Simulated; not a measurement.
# Ga2H2La, PBE: a self-consistent calculation at fixed positions

Program: an electronic-structure code (development build), plane waves with its own PAW datasets. The cell is a known structure type with other elements put in, then strained and with its atoms displaced. It was generated, and needn't be a real material.

## Input

Lengths are in Å, energies in eV and positions fractional. Keys for the starting density, mixing and convergence are left out.

```yaml
crystal:
  lattice:
    - [2.239049, 3.895937, 0.094777]
    - [-2.158398, 3.849373, 0.024332]
    - [0.075349, 0.073555, 4.739619]
  atoms:
    - { symbol: Ga, position: [0.340655, 0.34479, 0.461839] }
    - { symbol: Ga, position: [0.657792, 0.665161, 0.531889] }
    - { symbol: H, position: [0.340596, 0.327668, 0.115545] }
    - { symbol: H, position: [0.659976, 0.659418, 0.897973] }
    - { symbol: La, position: [0.98936, 0.009022, 0.999806] }
kpoints:
  mp_grid: { grid: [5, 5, 4], shift: [0.0, 0.0, 0.5] }
magnetization:
  spin_polarized: false
scf:
  occupations: { method: fermi_dirac }
  lower_state_search: "off"
hamiltonian:
  pseudopotentials: { kind: paw }
  xc: pbe
basis:
  ecutwfc: 420
```

## Result

- Free energy: -13849.9864 eV per cell, -2769.9973 eV per atom (its zero depends on the PAW datasets)
- Energy extrapolated to zero smearing: -13849.9651 eV per cell
- Valence electrons: 39
- k-points at the start of the run: 50
- Spin: not polarised

Electrons near each atom are the smooth valence density's integral over a sphere (radii in Å: Ga 1.40, H 0.66, La 1.40). The spheres may overlap, only waves up to 11 Å⁻¹ are summed, and the values aren't ionic charges.

| Atom | Electrons |
|---|---|
| Ga 1 | 12.24 |
| Ga 2 | 12.18 |
| H 3 | 0.67 |
| H 4 | 0.66 |
| La 5 | 8.15 |

Long-wave Fourier components of the smooth valence density, as its integral over the cell times exp(-iG·r), in electrons:

| h k l | d, Å | Re | Im |
|---|---|---|---|
| 0 0 1 | 4.736 | -13.3 | -0.47 |
| 1 1 0 | 3.871 | -3.64 | 0.25 |
| 1 0 0 | 3.856 | -6.36 | 0.34 |
| 0 1 0 | 3.789 | -6.16 | -0.01 |
| 1 0 1 | 3.055 | 9.16 | 0.51 |
| 1 1 1 | 3.043 | 15.4 | -0.04 |
| 0 1 -1 | 2.977 | 16.8 | -0.86 |
| 1 1 -1 | 2.953 | 6.42 | -0.25 |
| 0 1 1 | 2.941 | 8.63 | -0.28 |
| 1 0 -1 | 2.929 | 16.7 | 0.07 |
| 0 0 2 | 2.368 | 16.9 | 0.54 |
| 2 1 0 | 2.245 | 18.1 | -0.12 |
| 1 2 0 | 2.206 | 17.7 | -0.85 |
| 1 -1 0 | 2.197 | 17.8 | 0.72 |

This state isn't known to be the ground state.
